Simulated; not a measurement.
# Na2Be2H6, PBEsol: a self-consistent calculation at fixed positions

Program: an electronic-structure code (development build), plane waves with its own PAW datasets. The cell is a slab in vacuum. It was generated, and needn't be a real material.

## Input

Lengths are in Å, energies in eV and positions fractional. Keys for the starting density, mixing and convergence are left out.

```yaml
crystal:
  lattice:
    - [3.272692, 0.0, 0.0]
    - [0.002271, 3.264209, 0.0]
    - [0.0, 0.0, 18.323925]
  atoms:
    - { symbol: Na, position: [0.471757, 0.522611, 0.135038] }
    - { symbol: Na, position: [0.497547, 0.519473, 0.309941] }
    - { symbol: Be, position: [0.992146, 0.967781, 0.049184] }
    - { symbol: Be, position: [0.016999, 0.999905, 0.225712] }
    - { symbol: H, position: [0.519821, 0.962409, 0.045486] }
    - { symbol: H, position: [0.489301, 0.018443, 0.218027] }
    - { symbol: H, position: [0.041343, 0.500643, 0.044007] }
    - { symbol: H, position: [0.04485, 0.49426, 0.226766] }
    - { symbol: H, position: [0.976945, 0.943711, 0.132347] }
    - { symbol: H, position: [0.0041, 0.014413, 0.313292] }
kpoints:
  mp_grid: { grid: [6, 6, 1], shift: [0.5, 0.0, 0.0] }
magnetization:
  spin_polarized: false
scf:
  occupations: { method: fermi_dirac }
  lower_state_search: "off"
hamiltonian:
  pseudopotentials: { kind: paw }
  xc: pbesol
basis:
  ecutwfc: 420
```

## Result

- Free energy: -3226.1657 eV per cell, -322.6166 eV per atom (its zero depends on the PAW datasets)
- Energy extrapolated to zero smearing: -3226.1639 eV per cell
- Valence electrons: 28
- k-points at the start of the run: 18
- Spin: not polarised

Electrons near each atom are the smooth valence density's integral over a sphere (radii in Å: Na 1.40, Be 1.31, H 0.66). The spheres may overlap, only waves up to 11 Å⁻¹ are summed, and the values aren't ionic charges.

| Atom | Electrons |
|---|---|
| Na 1 | 8.55 |
| Na 2 | 8.40 |
| Be 3 | 2.06 |
| Be 4 | 2.23 |
| H 5 | 0.69 |
| H 6 | 0.70 |
| H 7 | 0.68 |
| H 8 | 0.71 |
| H 9 | 0.71 |
| H 10 | 0.66 |

Long-wave Fourier components of the smooth valence density, as its integral over the cell times exp(-iG·r), in electrons:

| h k l | d, Å | Re | Im |
|---|---|---|---|
| 0 0 1 | 18.324 | 7.34 | -21.6 |
| 0 0 2 | 9.162 | -8.56 | -6.20 |
| 0 0 3 | 6.108 | 1.33 | -0.89 |
| 0 0 4 | 4.581 | -4.32 | -7.48 |
| 0 0 5 | 3.665 | -9.31 | 5.45 |
| 1 0 0 | 3.273 | -10.9 | -1.65 |
| 0 1 0 | 3.264 | -10.9 | 2.24 |
| 1 0 1 | 3.222 | -2.56 | 8.51 |
| 1 0 -1 | 3.222 | 0.08 | -10.1 |
| 0 1 1 | 3.214 | 0.39 | 10.1 |
| 0 1 -1 | 3.214 | -2.87 | -8.43 |
| 1 0 2 | 3.082 | 3.83 | 1.97 |
| 1 0 -2 | 3.082 | 6.07 | -0.91 |
| 0 1 2 | 3.075 | 5.77 | 1.03 |

This state isn't known to be the ground state.
